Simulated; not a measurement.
# W, LC-ωPBE: a self-consistent calculation at fixed positions

Program: an electronic-structure code (development build), plane waves with its own PAW datasets. The system is an isolated atom, molecule or cluster in a periodic box.

## Input

Lengths are in Å, energies in eV and positions fractional. Keys for the starting density, mixing and convergence are left out.

```yaml
crystal:
  lattice:
    - [9.811734, 0.0, 0.0]
    - [0.0, 10.1278, 0.0]
    - [0.0, 0.0, 9.739809]
  atoms:
    - { symbol: W, position: [0.5, 0.5, 0.5], spin: 4.0 }
kpoints:
  mp_grid: { grid: [1, 1, 1], shift: [0, 0, 0] }
magnetization:
  spin_polarized: true
scf:
  occupations: { method: gaussian, width: 0.0155 }
hamiltonian:
  pseudopotentials: { kind: paw }
  xc: lc_wpbe
basis:
  ecutwfc: 420
```

## Result

- Free energy: -10367.1874 eV per cell, -10367.1874 eV per atom (its zero depends on the PAW datasets)
- Valence electrons: 14
- k-points at the start of the run: 1
- Spin: collinear
- Total spin moment of the cell: about 6.0 μB

Electrons near each atom are the smooth valence density's integral over a sphere (radii in Å: W 1.40). The spheres may overlap, only waves up to 11 Å⁻¹ are summed, and the values aren't ionic charges. The spin moments are the program's own, from other spheres that don't overlap.

| Atom | Electrons | Spin moment, μB |
|---|---|---|
| W 1 | 12.12 | 6.00 |

Long-wave Fourier components of the smooth valence density, as its integral over the cell times exp(-iG·r), in electrons:

| h k l | d, Å | Re | Im |
|---|---|---|---|
| 0 1 0 | 10.128 | -13.1 | 0.00 |
| 1 0 0 | 9.812 | -13.1 | 0.00 |
| 0 0 1 | 9.740 | -13.0 | 0.00 |
| 1 1 0 | 7.047 | 12.3 | 0.00 |
| 1 -1 0 | 7.047 | 12.3 | 0.00 |
| 0 1 1 | 7.020 | 12.3 | 0.00 |
| 0 1 -1 | 7.020 | 12.3 | 0.00 |
| 1 0 1 | 6.912 | 12.2 | 0.00 |
| 1 0 -1 | 6.912 | 12.2 | 0.00 |
| 1 1 1 | 5.709 | -11.5 | 0.00 |
| 1 1 -1 | 5.709 | -11.5 | 0.00 |
| 1 -1 1 | 5.709 | -11.5 | 0.00 |
| 1 -1 -1 | 5.709 | -11.5 | 0.00 |
| 0 2 0 | 5.064 | 10.9 | 0.00 |

This state isn't known to be the ground state.
